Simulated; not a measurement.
# Nd3GaNH4Ti2Fe2, a composed functional: a self-consistent calculation at fixed positions

Program: an electronic-structure code (development build), plane waves with its own PAW datasets. The cell is a stack of two films. It was generated, and needn't be a real material.

## Input

Lengths are in Å, energies in eV and positions fractional. Keys for the starting density, mixing and convergence are left out.

```yaml
crystal:
  lattice:
    - [5.442624, -0.016465, 0.064081]
    - [-0.240024, -4.823174, 0.027339]
    - [0.097025, -0.049736, 8.227783]
  atoms:
    - { symbol: Nd, position: [0.063852, 0.606062, 0.138384] }
    - { symbol: Nd, position: [0.553458, 0.104871, 0.160399] }
    - { symbol: Nd, position: [0.035689, 0.080452, 0.482379] }
    - { symbol: Ga, position: [0.032651, 0.068455, 0.1541] }
    - { symbol: "N", position: [0.559473, 0.622619, 0.478277] }
    - { symbol: H, position: [0.100232, 0.440014, 0.948259] }
    - { symbol: Ti, position: [0.124284, 0.69876, 0.737009] }
    - { symbol: Ti, position: [0.779832, 0.201, 0.870273] }
    - { symbol: H, position: [0.115254, 0.93754, 0.950384] }
    - { symbol: H, position: [0.592305, 0.462492, 0.954049] }
    - { symbol: H, position: [0.45513, 0.934562, 0.800452] }
    - { symbol: Fe, position: [0.648771, 0.640608, 0.727154] }
    - { symbol: Fe, position: [0.270578, 0.245772, 0.866079] }
kpoints:
  mp_grid: { grid: [4, 4, 3], shift: [0.0, 0.0, 0.5] }
magnetization:
  spin_polarized: false
scf:
  occupations: { method: fermi_dirac }
  lower_state_search: standard
hamiltonian:
  pseudopotentials: { kind: paw }
  xc: { exchange: r2scan, correlation: pbesol }
basis:
  ecutwfc: 500
```

## Result

- Free energy: -40291.4963 eV per cell, -3099.3459 eV per atom (its zero depends on the PAW datasets)
- Energy extrapolated to zero smearing: -40290.9584 eV per cell
- Valence electrons: 120
- k-points at the start of the run: 26
- Spin: not polarised

Electrons near each atom are the smooth valence density's integral over a sphere (radii in Å: Nd 1.40, Ga 1.40, N 1.02, H 0.66, Ti 1.40, Fe 1.40). The spheres may overlap, only waves up to 11 Å⁻¹ are summed, and the values aren't ionic charges.

| Atom | Electrons |
|---|---|
| Nd 1 | 12.04 |
| Nd 2 | 11.74 |
| Nd 3 | 11.56 |
| Ga 4 | 13.09 |
| N 5 | 4.37 |
| H 6 | 0.87 |
| Ti 7 | 10.74 |
| Ti 8 | 10.94 |
| H 9 | 0.71 |
| H 10 | 0.66 |
| H 11 | 0.65 |
| Fe 12 | 15.54 |
| Fe 13 | 15.99 |

Long-wave Fourier components of the smooth valence density, as its integral over the cell times exp(-iG·r), in electrons:

| h k l | d, Å | Re | Im |
|---|---|---|---|
| 0 0 1 | 8.226 | 22.2 | 15.2 |
| 1 0 0 | 5.436 | 15.8 | -4.36 |
| 0 1 0 | 4.824 | 7.13 | -9.56 |
| 1 0 1 | 4.586 | 0.15 | -16.4 |
| 1 0 -1 | 4.485 | 5.32 | 4.61 |
| 0 1 1 | 4.183 | -4.12 | -35.3 |
| 0 1 -1 | 4.139 | 9.72 | 0.15 |
| 0 0 2 | 4.113 | -18.7 | -5.04 |
| 1 -1 0 | 3.695 | 15.9 | -1.75 |
| 1 1 0 | 3.527 | 3.78 | -4.41 |
| 1 -1 1 | 3.379 | -9.91 | 7.13 |
| 1 -1 -1 | 3.362 | -13.2 | -14.4 |
| 1 0 2 | 3.318 | 8.38 | -11.1 |
| 1 1 1 | 3.271 | -1.24 | 10.0 |

This state isn't known to be the ground state.
